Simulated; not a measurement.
# Zn4Ni4Pb2, PBE: a self-consistent calculation at fixed positions

Program: an electronic-structure code (development build), plane waves with its own PAW datasets. The cell is a known structure type with other elements put in, at an estimated volume. It was generated, and needn't be a real material.

## Input

Lengths are in Å, energies in eV and positions fractional. Keys for the starting density, mixing and convergence are left out.

```yaml
crystal:
  lattice:
    - [6.934886, 0.0, 0.0]
    - [0.0, 6.934886, 0.0]
    - [0.0, 0.0, 3.300252]
  atoms:
    - { symbol: Zn, position: [0.1744, 0.6744, 0.5] }
    - { symbol: Zn, position: [0.3256, 0.1744, 0.5] }
    - { symbol: Zn, position: [0.8256, 0.3256, 0.5] }
    - { symbol: Zn, position: [0.6744, 0.8256, 0.5] }
    - { symbol: Ni, position: [0.3763, 0.8763, 0.0] }
    - { symbol: Ni, position: [0.1237, 0.3763, 0.0] }
    - { symbol: Ni, position: [0.6237, 0.1237, 0.0] }
    - { symbol: Ni, position: [0.8763, 0.6237, 0.0] }
    - { symbol: Pb, position: [0.0, 0.0, 0.0] }
    - { symbol: Pb, position: [0.5, 0.5, 0.0] }
kpoints:
  mp_grid: { grid: [3, 3, 5], shift: [0.0, 0.0, 0.0] }
magnetization:
  spin_polarized: false
scf:
  occupations: { method: fermi_dirac }
  lower_state_search: "off"
hamiltonian:
  pseudopotentials: { kind: paw }
  xc: pbe
basis:
  ecutwfc: 420
```

## Result

- Free energy: -60447.1209 eV per cell, -6044.7121 eV per atom (its zero depends on the PAW datasets)
- Energy extrapolated to zero smearing: -60447.0494 eV per cell
- Valence electrons: 148
- k-points at the start of the run: 9
- Spin: not polarised

Electrons near each atom are the smooth valence density's integral over a sphere (radii in Å: Zn 1.40, Ni 1.38, Pb 1.40). The spheres may overlap, only waves up to 11 Å⁻¹ are summed, and the values aren't ionic charges.

| Atom | Electrons |
|---|---|
| Zn 1 | 11.30 |
| Zn 2 | 11.30 |
| Zn 3 | 11.30 |
| Zn 4 | 11.30 |
| Ni 5 | 17.61 |
| Ni 6 | 17.61 |
| Ni 7 | 17.61 |
| Ni 8 | 17.61 |
| Pb 9 | 12.17 |
| Pb 10 | 12.17 |

Long-wave Fourier components of the smooth valence density, as its integral over the cell times exp(-iG·r), in electrons:

| h k l | d, Å | Re | Im |
|---|---|---|---|
| 1 1 0 | 4.904 | -19.9 | 0.00 |
| 1 -1 0 | 4.904 | -19.9 | 0.00 |
| 0 2 0 | 3.467 | -3.08 | 0.00 |
| 2 0 0 | 3.467 | -3.08 | 0.00 |
| 0 0 1 | 3.300 | 37.9 | 0.00 |
| 1 2 0 | 3.101 | 14.1 | 0.00 |
| 1 -2 0 | 3.101 | -14.1 | 0.00 |
| 2 1 0 | 3.101 | -14.1 | 0.00 |
| 2 -1 0 | 3.101 | 14.1 | 0.00 |
| 1 1 1 | 2.738 | -6.18 | 0.00 |
| 1 1 -1 | 2.738 | -6.18 | 0.00 |
| 1 -1 1 | 2.738 | -6.18 | 0.00 |
| 1 -1 -1 | 2.738 | -6.18 | 0.00 |
| 2 2 0 | 2.452 | 21.8 | 0.00 |

This state isn't known to be the ground state.
